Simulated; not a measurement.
# NBrH4, a composed functional: a self-consistent calculation at fixed positions

Program: an electronic-structure code (development build), plane waves with its own PAW datasets. The cell is strained, with displaced atoms. It was generated, and needn't be a real material.

## Input

Lengths are in Å, energies in eV and positions fractional. Keys for the starting density, mixing and convergence are left out.

```yaml
crystal:
  lattice:
    - [3.813224, -0.049858, 0.070199]
    - [-0.049858, 3.909601, -0.197512]
    - [0.070199, -0.197512, 3.898389]
  atoms:
    - { symbol: "N", position: [0.999813, 0.998956, 0.997693] }
    - { symbol: Br, position: [0.503731, 0.502288, 0.499989] }
    - { symbol: H, position: [0.150336, 0.147007, 0.147055] }
    - { symbol: H, position: [0.143165, 0.84685, 0.850367] }
    - { symbol: H, position: [0.853568, 0.847235, 0.145549] }
    - { symbol: H, position: [0.848846, 0.145544, 0.852534] }
kpoints:
  mp_grid: { grid: [3, 3, 3], shift: [0, 0, 0] }
magnetization:
  spin_polarized: false
scf:
  occupations: { method: fermi_dirac }
hamiltonian:
  pseudopotentials: { kind: paw }
  xc:
    exchange: pbe
    correlation: pbe
    exx: [{ coeff: 0.17, omega: 0.939 }, { coeff: 0.125 }]
basis:
  ecutwfc: 420
```

## Result

The hybrid ran on the mesh above. Its free energy and density were then corrected to a 5×5×5 mesh, by adding the change that a PBE run showed between the two meshes.

- Free energy: -3234.6634 eV per cell, -539.1106 eV per atom (its zero depends on the PAW datasets)
- Valence electrons: 16
- k-points at the start of the run: 14
- Spin: not polarised

Electrons near each atom are the smooth valence density's integral over a sphere (radii in Å: N 1.02, Br 1.40, H 0.66). The spheres may overlap, only waves up to 11 Å⁻¹ are summed, and the values aren't ionic charges.

| Atom | Electrons |
|---|---|
| N 1 | 5.80 |
| Br 2 | 6.16 |
| H 3 | 1.04 |
| H 4 | 1.09 |
| H 5 | 0.96 |
| H 6 | 0.89 |

Long-wave Fourier components of the smooth valence density, as the integral over the cell of the density times exp(-iG·r), in electrons:

| h k l | d, Å | Re | Im |
|---|---|---|---|
| 0 1 0 | 3.894 | 1.30 | 0.13 |
| 0 0 1 | 3.882 | 1.33 | 0.06 |
| 1 0 0 | 3.811 | 1.36 | 0.10 |
| 0 1 -1 | 2.898 | 6.90 | -0.05 |
| 1 0 1 | 2.767 | 6.46 | 0.00 |
| 1 -1 0 | 2.755 | 6.42 | -0.09 |
| 1 1 0 | 2.692 | 6.18 | -0.02 |
| 1 0 -1 | 2.674 | 6.14 | -0.10 |
| 0 1 1 | 2.621 | 5.92 | 0.06 |
| 1 -1 1 | 2.356 | 1.66 | -0.86 |
| 1 1 -1 | 2.260 | 1.74 | -0.79 |
| 1 1 1 | 2.167 | 1.73 | 0.92 |
| 1 -1 -1 | 2.152 | 1.79 | 0.72 |
| 0 2 0 | 1.947 | 2.38 | 0.02 |

This state isn't known to be the ground state.
